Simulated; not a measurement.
# VF3Ba, a composed functional: a self-consistent calculation at fixed positions

Program: an electronic-structure code (development build), plane waves with its own PAW datasets. The cell is a crystal's, with a point defect. It was generated, and needn't be a real material.

## Input

Lengths are in Å, energies in eV and positions fractional. Keys for the starting density, mixing and convergence are left out.

```yaml
crystal:
  lattice:
    - [4.21781, 0.064094, 0.064075]
    - [0.064094, 4.136803, -0.065816]
    - [0.064075, -0.065816, 4.112426]
  atoms:
    - { symbol: V, position: [0.494421, 0.484775, 0.507069] }
    - { symbol: F, position: [0.499905, 0.489047, 0.007333] }
    - { symbol: F, position: [0.021053, 0.481875, 0.479503] }
    - { symbol: F, position: [0.480379, 0.008092, 0.523326] }
    - { symbol: Ba, position: [0.985708, 0.999785, 0.983847] }
kpoints:
  mp_grid: { grid: [4, 4, 5], shift: [0.0, 0.0, 0.0] }
magnetization:
  spin_polarized: false
scf:
  occupations: { method: fermi_dirac }
  lower_state_search: "off"
hamiltonian:
  pseudopotentials: { kind: paw }
  xc: { exchange: r2scan, correlation: pbesol }
basis:
  ecutwfc: 500
```

## Result

- Free energy: -11333.1105 eV per cell, -2266.6221 eV per atom (its zero depends on the PAW datasets)
- Energy extrapolated to zero smearing: -11333.0081 eV per cell
- Valence electrons: 44
- k-points at the start of the run: 42
- Spin: not polarised

Electrons near each atom are the smooth valence density's integral over a sphere (radii in Å: V 1.40, F 0.96, Ba 1.40). The spheres may overlap, only waves up to 11 Å⁻¹ are summed, and the values aren't ionic charges.

| Atom | Electrons |
|---|---|
| V 1 | 12.59 |
| F 2 | 6.79 |
| F 3 | 6.78 |
| F 4 | 6.79 |
| Ba 5 | 7.40 |

Long-wave Fourier components of the smooth valence density, as its integral over the cell times exp(-iG·r), in electrons:

| h k l | d, Å | Re | Im |
|---|---|---|---|
| 1 0 0 | 4.215 | -10.9 | -1.44 |
| 0 1 0 | 4.134 | -10.9 | -2.41 |
| 0 0 1 | 4.109 | -10.9 | 0.83 |
| 1 1 0 | 2.999 | 6.35 | 1.51 |
| 1 0 1 | 2.990 | 6.36 | 0.70 |
| 0 1 -1 | 2.963 | 6.29 | -0.39 |
| 1 -1 0 | 2.906 | 6.26 | -0.20 |
| 1 0 -1 | 2.897 | 5.99 | 3.21 |
| 0 1 1 | 2.868 | 5.84 | 2.97 |
| 1 -1 1 | 2.424 | 9.23 | 0.17 |
| 1 1 -1 | 2.424 | 9.20 | -0.39 |
| 1 1 1 | 2.421 | 9.23 | 0.06 |
| 1 -1 -1 | 2.324 | 8.35 | -0.25 |
| 2 0 0 | 2.107 | 19.7 | 0.56 |

This state isn't known to be the ground state.
